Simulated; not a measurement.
# CoSe4SnCu2, PBE: a self-consistent calculation at fixed positions

Program: an electronic-structure code (development build), plane waves with its own PAW datasets. The cell is strained, with displaced atoms. It was generated, and needn't be a real material.

## Input

Lengths are in Å, energies in eV and positions fractional. Keys for the starting density, mixing and convergence are left out.

```yaml
crystal:
  lattice:
    - [0.047825, 5.683984, 0.062962]
    - [5.711292, 0.047825, 0.057373]
    - [2.82229, 2.803057, -5.541766]
  atoms:
    - { symbol: Co, position: [0.002144, 0.989052, 0.993896] }
    - { symbol: Se, position: [0.382376, 0.342419, 0.757488] }
    - { symbol: Se, position: [0.611641, 0.078695, 0.268927] }
    - { symbol: Se, position: [0.889251, 0.928743, 0.714404] }
    - { symbol: Se, position: [0.095667, 0.654708, 0.26848] }
    - { symbol: Sn, position: [0.50496, 0.504775, 0.986255] }
    - { symbol: Cu, position: [0.763276, 0.243948, 0.472521] }
    - { symbol: Cu, position: [0.261275, 0.690448, 0.515938] }
kpoints:
  mp_grid: { grid: [4, 4, 3], shift: [0.5, 0.0, 0.5] }
magnetization:
  spin_polarized: false
scf:
  occupations: { method: fermi_dirac, width: 0.052 }
  lower_state_search: "off"
hamiltonian:
  pseudopotentials: { kind: paw }
  xc: pbe
basis:
  ecutwfc: 420
```

## Result

- Free energy: -46277.7006 eV per cell, -5784.7126 eV per atom (its zero depends on the PAW datasets)
- Energy extrapolated to zero smearing: -46277.6657 eV per cell
- Valence electrons: 133
- k-points at the start of the run: 24
- Spin: not polarised

Electrons near each atom are the smooth valence density's integral over a sphere (radii in Å: Co 1.39, Se 1.40, Sn 1.40, Cu 1.40). The spheres may overlap, only waves up to 11 Å⁻¹ are summed, and the values aren't ionic charges.

| Atom | Electrons |
|---|---|
| Co 1 | 16.56 |
| Se 2 | 15.22 |
| Se 3 | 15.06 |
| Se 4 | 15.12 |
| Se 5 | 15.13 |
| Sn 6 | 12.25 |
| Cu 7 | 18.68 |
| Cu 8 | 18.61 |

Long-wave Fourier components of the smooth valence density, as its integral over the cell times exp(-iG·r), in electrons:

| h k l | d, Å | Re | Im |
|---|---|---|---|
| 0 0 1 | 5.600 | -13.3 | 0.15 |
| 0 1 0 | 5.129 | 7.58 | -0.51 |
| 1 0 0 | 5.113 | 5.44 | 0.78 |
| 0 1 1 | 5.046 | 11.8 | -0.92 |
| 1 0 1 | 5.023 | 7.30 | -3.63 |
| 1 1 1 | 4.061 | -8.08 | -0.89 |
| 1 -1 0 | 3.995 | -6.31 | 5.74 |
| 1 1 0 | 3.336 | 50.4 | 48.4 |
| 1 -1 -1 | 3.255 | 52.5 | -55.8 |
| 1 -1 1 | 3.250 | 48.5 | 36.0 |
| 1 1 2 | 3.242 | 50.6 | -36.5 |
| 0 1 -1 | 3.154 | 1.81 | 0.76 |
| 1 0 -1 | 3.152 | -3.44 | -0.68 |
| 0 1 2 | 3.096 | 3.13 | -1.41 |

This state isn't known to be the ground state.
